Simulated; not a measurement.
# Zn2Se4, PBE: a self-consistent calculation at fixed positions

Program: an electronic-structure code (development build), plane waves with its own PAW datasets. The cell is a known structure type with other elements put in, at an estimated volume. It was generated, and needn't be a real material.

## Input

Lengths are in Å, energies in eV and positions fractional. Keys for the starting density, mixing and convergence are left out.

```yaml
crystal:
  lattice:
    - [3.681751, 0.0, 0.0]
    - [0.0, 3.681751, 0.0]
    - [0.0, 0.0, 10.617373]
  atoms:
    - { symbol: Zn, position: [0.0, 0.0, 0.0] }
    - { symbol: Zn, position: [0.5, 0.5, 0.5] }
    - { symbol: Se, position: [0.0, 0.5, 0.125] }
    - { symbol: Se, position: [0.0, 0.5, 0.625] }
    - { symbol: Se, position: [0.5, 0.0, 0.375] }
    - { symbol: Se, position: [0.5, 0.0, 0.875] }
kpoints:
  mp_grid: { grid: [5, 5, 2], shift: [0.0, 0.0, 0.0] }
magnetization:
  spin_polarized: false
scf:
  occupations: { method: fermi_dirac }
  lower_state_search: "off"
hamiltonian:
  pseudopotentials: { kind: paw }
  xc: pbe
basis:
  ecutwfc: 420
```

## Result

- Free energy: -28513.3546 eV per cell, -4752.2258 eV per atom (its zero depends on the PAW datasets)
- Energy extrapolated to zero smearing: -28513.2684 eV per cell
- Valence electrons: 88
- k-points at the start of the run: 12
- Spin: not polarised

Electrons near each atom are the smooth valence density's integral over a sphere (radii in Å: Zn 1.40, Se 1.40). The spheres may overlap, only waves up to 11 Å⁻¹ are summed, and the values aren't ionic charges.

| Atom | Electrons |
|---|---|
| Zn 1 | 11.95 |
| Zn 2 | 11.95 |
| Se 3 | 15.01 |
| Se 4 | 15.01 |
| Se 5 | 15.01 |
| Se 6 | 15.01 |

Long-wave Fourier components of the smooth valence density, as its integral over the cell times exp(-iG·r), in electrons:

| h k l | d, Å | Re | Im |
|---|---|---|---|
| 0 0 2 | 5.309 | 20.9 | 0.00 |
| 0 1 1 | 3.478 | 18.1 | 0.00 |
| 0 1 -1 | 3.478 | 18.1 | 0.00 |
| 1 0 1 | 3.478 | 18.1 | 0.00 |
| 1 0 -1 | 3.478 | 18.1 | 0.00 |
| 0 1 2 | 3.025 | 0.00 | 43.6 |
| 0 1 -2 | 3.025 | 0.00 | -43.6 |
| 1 0 2 | 3.025 | 0.00 | -43.6 |
| 1 0 -2 | 3.025 | 0.00 | 43.6 |
| 0 0 4 | 2.654 | -24.1 | 0.00 |
| 1 1 0 | 2.603 | -23.8 | 0.00 |
| 1 -1 0 | 2.603 | -23.8 | 0.00 |
| 0 1 3 | 2.551 | 15.2 | 0.00 |
| 0 1 -3 | 2.551 | 15.2 | 0.00 |

This state isn't known to be the ground state.
